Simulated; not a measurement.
# Rh4Sn4, a composed functional: a self-consistent calculation at fixed positions

Program: an electronic-structure code (development build), plane waves with its own PAW datasets. The cell is a known structure type with other elements put in, at an estimated volume. It was generated, and needn't be a real material.

## Input

Lengths are in Å, energies in eV and positions fractional. Keys for the starting density, mixing and convergence are left out.

```yaml
crystal:
  lattice:
    - [6.751358, 0.0, 0.0]
    - [0.0, 6.031185, 0.0]
    - [0.0, 0.0, 3.751352]
  atoms:
    - { symbol: Rh, position: [0.192, 0.01, 0.25] }
    - { symbol: Rh, position: [0.808, 0.99, 0.75] }
    - { symbol: Rh, position: [0.692, 0.49, 0.75] }
    - { symbol: Rh, position: [0.308, 0.51, 0.25] }
    - { symbol: Sn, position: [0.59, 0.185, 0.25] }
    - { symbol: Sn, position: [0.41, 0.815, 0.75] }
    - { symbol: Sn, position: [0.09, 0.315, 0.75] }
    - { symbol: Sn, position: [0.91, 0.685, 0.25] }
kpoints:
  mp_grid: { grid: [3, 3, 5], shift: [0.5, 0.5, 0.5] }
magnetization:
  spin_polarized: false
scf:
  occupations: { method: fermi_dirac }
  lower_state_search: "off"
hamiltonian:
  pseudopotentials: { kind: paw }
  xc: { exchange: r2scan, correlation: pbe }
basis:
  ecutwfc: 500
```

## Result

- Free energy: -49815.7485 eV per cell, -6226.9686 eV per atom (its zero depends on the PAW datasets)
- Energy extrapolated to zero smearing: -49815.6764 eV per cell
- Valence electrons: 124
- k-points at the start of the run: 12
- Spin: not polarised

Electrons near each atom are the smooth valence density's integral over a sphere (radii in Å: Rh 1.40, Sn 1.40). The spheres may overlap, only waves up to 11 Å⁻¹ are summed, and the values aren't ionic charges.

| Atom | Electrons |
|---|---|
| Rh 1 | 16.32 |
| Rh 2 | 16.32 |
| Rh 3 | 16.32 |
| Rh 4 | 16.32 |
| Sn 5 | 12.35 |
| Sn 6 | 12.35 |
| Sn 7 | 12.35 |
| Sn 8 | 12.35 |

Long-wave Fourier components of the smooth valence density, as the integral over the cell of the density times exp(-iG·r), in electrons:

| h k l | d, Å | Re | Im |
|---|---|---|---|
| 1 1 0 | 4.498 | 5.29 | 0.00 |
| 1 -1 0 | 4.498 | 5.29 | 0.00 |
| 2 0 0 | 3.376 | -20.0 | 0.00 |
| 1 0 1 | 3.279 | -24.4 | 0.00 |
| 1 0 -1 | 3.279 | 24.4 | 0.00 |
| 0 2 0 | 3.016 | 20.5 | 0.00 |
| 2 1 0 | 2.946 | -28.3 | 0.00 |
| 2 -1 0 | 2.946 | 28.3 | 0.00 |
| 1 1 1 | 2.881 | 23.4 | 0.00 |
| 1 1 -1 | 2.881 | -23.4 | 0.00 |
| 1 -1 1 | 2.881 | -23.4 | 0.00 |
| 1 -1 -1 | 2.881 | 23.4 | 0.00 |
| 1 2 0 | 2.753 | 7.14 | 0.00 |
| 1 -2 0 | 2.753 | -7.14 | 0.00 |

This state isn't known to be the ground state.
